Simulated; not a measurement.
# VO3La, PBE: a self-consistent calculation at fixed positions

Program: an electronic-structure code (development build), plane waves with its own PAW datasets. The cell is a known structure type with other elements put in, at an estimated volume. It was generated, and needn't be a real material.

## Input

Lengths are in Å, energies in eV and positions fractional. Keys for the starting density, mixing and convergence are left out.

```yaml
crystal:
  lattice:
    - [4.03106931, 0.0, 0.0]
    - [0.0, 4.03106931, 0.0]
    - [0.0, 0.0, 4.03106931]
  atoms:
    - { symbol: V, position: [0.0, 0.0, 0.0], spin: 2.0 }
    - { symbol: O, position: [0.5, 0.0, 0.0] }
    - { symbol: O, position: [0.0, 0.5, 0.0] }
    - { symbol: O, position: [0.0, 0.0, 0.5] }
    - { symbol: La, position: [0.5, 0.5, 0.5] }
kpoints:
  mp_grid: { grid: [5, 5, 5], shift: [0.0, 0.0, 0.0] }
magnetization:
  spin_polarized: true
scf:
  occupations: { method: fermi_dirac }
hamiltonian:
  pseudopotentials: { kind: paw }
  xc: pbe
basis:
  ecutwfc: 420
```

## Result

- Free energy: -10871.4568 eV per cell, -2174.2914 eV per atom (its zero depends on the PAW datasets)
- Energy extrapolated to zero smearing: -10871.4010 eV per cell
- Valence electrons: 42
- k-points at the start of the run: 10
- Spin: collinear
- Total spin moment of the cell: about 2.0 μB

Electrons near each atom are the smooth valence density's integral over a sphere (radii in Å: V 1.40, O 0.95, La 1.40). The spheres may overlap, only waves up to 11 Å⁻¹ are summed, and the values aren't ionic charges. The spin moments are the program's own, from other spheres that don't overlap.

| Atom | Electrons | Spin moment, μB |
|---|---|---|
| V 1 | 12.83 | 1.38 |
| O 2 | 5.67 | 0.01 |
| O 3 | 5.67 | 0.01 |
| O 4 | 5.67 | 0.01 |
| La 5 | 8.04 | 0.08 |

Long-wave Fourier components of the smooth valence density, as the integral over the cell of the density times exp(-iG·r), in electrons:

| h k l | d, Å | Re | Im |
|---|---|---|---|
| 0 0 1 | 4.031 | 9.09 | 0.00 |
| 0 1 0 | 4.031 | 9.09 | 0.00 |
| 1 0 0 | 4.031 | 9.09 | 0.00 |
| 0 1 1 | 2.850 | 7.26 | 0.00 |
| 0 1 -1 | 2.850 | 7.26 | 0.00 |
| 1 0 1 | 2.850 | 7.26 | 0.00 |
| 1 0 -1 | 2.850 | 7.26 | 0.00 |
| 1 1 0 | 2.850 | 7.26 | 0.00 |
| 1 -1 0 | 2.850 | 7.26 | 0.00 |
| 1 1 1 | 2.327 | -6.57 | 0.00 |
| 1 1 -1 | 2.327 | -6.57 | 0.00 |
| 1 -1 1 | 2.327 | -6.57 | 0.00 |
| 1 -1 -1 | 2.327 | -6.57 | 0.00 |
| 0 0 2 | 2.015 | 16.3 | 0.00 |

This state isn't known to be the ground state.
